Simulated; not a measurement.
# Re2Cu2O8, a composed functional: a self-consistent calculation at fixed positions

Program: an electronic-structure code (development build), plane waves with its own PAW datasets. The cell is a known structure type with other elements put in, then strained and with its atoms displaced. It was generated, and needn't be a real material.

## Input

Lengths are in Å, energies in eV and positions fractional. Keys for the starting density, mixing and convergence are left out.

```yaml
crystal:
  lattice:
    - [4.862123, 0.008524, 0.012292]
    - [0.009996, 5.716277, -0.01905]
    - [-0.234876, -0.017599, 5.142282]
  atoms:
    - { symbol: Re, position: [0.021374, 0.183651, 0.244091] }
    - { symbol: Re, position: [0.993198, 0.812851, 0.737574] }
    - { symbol: Cu, position: [0.500665, 0.685925, 0.251512] }
    - { symbol: Cu, position: [0.499677, 0.295328, 0.745965] }
    - { symbol: O, position: [0.197877, 0.111366, 0.941875] }
    - { symbol: O, position: [0.813888, 0.11784, 0.567718] }
    - { symbol: O, position: [0.793334, 0.89202, 0.058488] }
    - { symbol: O, position: [0.198083, 0.895679, 0.462735] }
    - { symbol: O, position: [0.270481, 0.365148, 0.386652] }
    - { symbol: O, position: [0.737238, 0.369838, 0.089068] }
    - { symbol: O, position: [0.72743, 0.635324, 0.624452] }
    - { symbol: O, position: [0.258141, 0.620025, 0.905686] }
kpoints:
  mp_grid: { grid: [4, 3, 4], shift: [0.0, 0.5, 0.5] }
magnetization:
  spin_polarized: false
scf:
  occupations: { method: methfessel_paxton, width: 0.2414 }
  lower_state_search: "off"
hamiltonian:
  pseudopotentials: { kind: paw }
  xc: { exchange: b88, correlation: pbe }
basis:
  ecutwfc: 420
```

## Result

- Free energy: -39622.9013 eV per cell, -3301.9084 eV per atom (its zero depends on the PAW datasets)
- Energy extrapolated to zero smearing: -39622.9110 eV per cell
- Valence electrons: 116
- k-points at the start of the run: 24
- Spin: not polarised

Electrons near each atom are the smooth valence density's integral over a sphere (radii in Å: Re 1.40, Cu 1.40, O 0.95). The spheres may overlap, only waves up to 11 Å⁻¹ are summed, and the values aren't ionic charges.

| Atom | Electrons |
|---|---|
| Re 1 | 14.58 |
| Re 2 | 14.71 |
| Cu 3 | 18.27 |
| Cu 4 | 18.36 |
| O 5 | 5.73 |
| O 6 | 5.68 |
| O 7 | 5.65 |
| O 8 | 5.76 |
| O 9 | 5.76 |
| O 10 | 5.61 |
| O 11 | 5.75 |
| O 12 | 5.62 |

Long-wave Fourier components of the smooth valence density, as its integral over the cell times exp(-iG·r), in electrons:

| h k l | d, Å | Re | Im |
|---|---|---|---|
| 0 1 0 | 5.716 | -0.17 | -1.28 |
| 0 0 1 | 5.143 | 0.09 | 1.37 |
| 1 0 0 | 4.858 | -6.33 | -0.98 |
| 0 1 -1 | 3.836 | -8.37 | -2.55 |
| 0 1 1 | 3.811 | 6.21 | 0.94 |
| 1 1 0 | 3.707 | 22.2 | 0.00 |
| 1 -1 0 | 3.696 | 26.3 | -0.60 |
| 1 0 -1 | 3.610 | 2.39 | 0.15 |
| 1 0 1 | 3.458 | -2.27 | 1.26 |
| 1 1 -1 | 3.062 | 39.0 | -0.01 |
| 1 -1 -1 | 3.042 | -41.2 | 3.98 |
| 1 -1 1 | 2.962 | 38.7 | -1.05 |
| 1 1 1 | 2.956 | -39.9 | -0.73 |
| 0 2 0 | 2.858 | -30.3 | -2.98 |

This state isn't known to be the ground state.
